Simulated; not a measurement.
# Rb2H2, r2SCAN: a self-consistent calculation at fixed positions

Program: an electronic-structure code (development build), plane waves with its own PAW datasets. The cell is strained, with displaced atoms. It was generated, and needn't be a real material.

## Input

Lengths are in Å, energies in eV and positions fractional. Keys for the starting density, mixing and convergence are left out.

```yaml
crystal:
  lattice:
    - [-3.012689, 6.094627, 2.924146]
    - [3.011375, -0.049484, 3.021801]
    - [3.009914, 3.069937, -0.048023]
  atoms:
    - { symbol: Rb, position: [0.982296, 0.997848, 0.017076] }
    - { symbol: Rb, position: [0.45431, 0.479214, 0.091326] }
    - { symbol: H, position: [0.219447, 0.74245, 0.460816] }
    - { symbol: H, position: [0.717173, 0.24986, 0.587602] }
kpoints:
  mp_grid: { grid: [3, 5, 5], shift: [0.0, 0.0, 0.5] }
magnetization:
  spin_polarized: false
scf:
  occupations: { method: gaussian, width: 0.2888 }
  lower_state_search: "off"
hamiltonian:
  pseudopotentials: { kind: paw }
  xc: r2scan
basis:
  ecutwfc: 500
```

## Result

- Free energy: -6588.7847 eV per cell, -1647.1962 eV per atom (its zero depends on the PAW datasets)
- Energy extrapolated to zero smearing: -6588.7847 eV per cell
- Valence electrons: 20
- k-points at the start of the run: 38
- Spin: not polarised

Electrons near each atom are the smooth valence density's integral over a sphere (radii in Å: Rb 1.40, H 0.66). The spheres may overlap, only waves up to 11 Å⁻¹ are summed, and the values aren't ionic charges.

| Atom | Electrons |
|---|---|
| Rb 1 | 7.46 |
| Rb 2 | 7.46 |
| H 3 | 0.62 |
| H 4 | 0.59 |

Long-wave Fourier components of the smooth valence density, as the integral over the cell of the density times exp(-iG·r), in electrons:

| h k l | d, Å | Re | Im |
|---|---|---|---|
| 1 0 0 | 6.934 | 0.24 | -1.26 |
| 1 0 1 | 3.722 | -0.57 | 1.49 |
| 0 1 0 | 3.679 | 0.00 | -0.60 |
| 0 1 1 | 3.628 | 1.28 | 1.59 |
| 1 -1 0 | 3.541 | 8.03 | 0.92 |
| 0 0 1 | 3.539 | 7.41 | -2.98 |
| 2 0 0 | 3.467 | 7.16 | 3.00 |
| 1 1 1 | 3.466 | 8.02 | -0.80 |
| 2 0 1 | 3.070 | 10.2 | 0.91 |
| 1 1 0 | 3.020 | 9.77 | 2.63 |
| 1 -1 -1 | 3.011 | 8.79 | 4.17 |
| 2 -1 0 | 2.804 | 0.33 | -0.81 |
| 1 0 -1 | 2.783 | 1.77 | -1.83 |
| 2 1 1 | 2.751 | -0.56 | -0.16 |

This state isn't known to be the ground state.
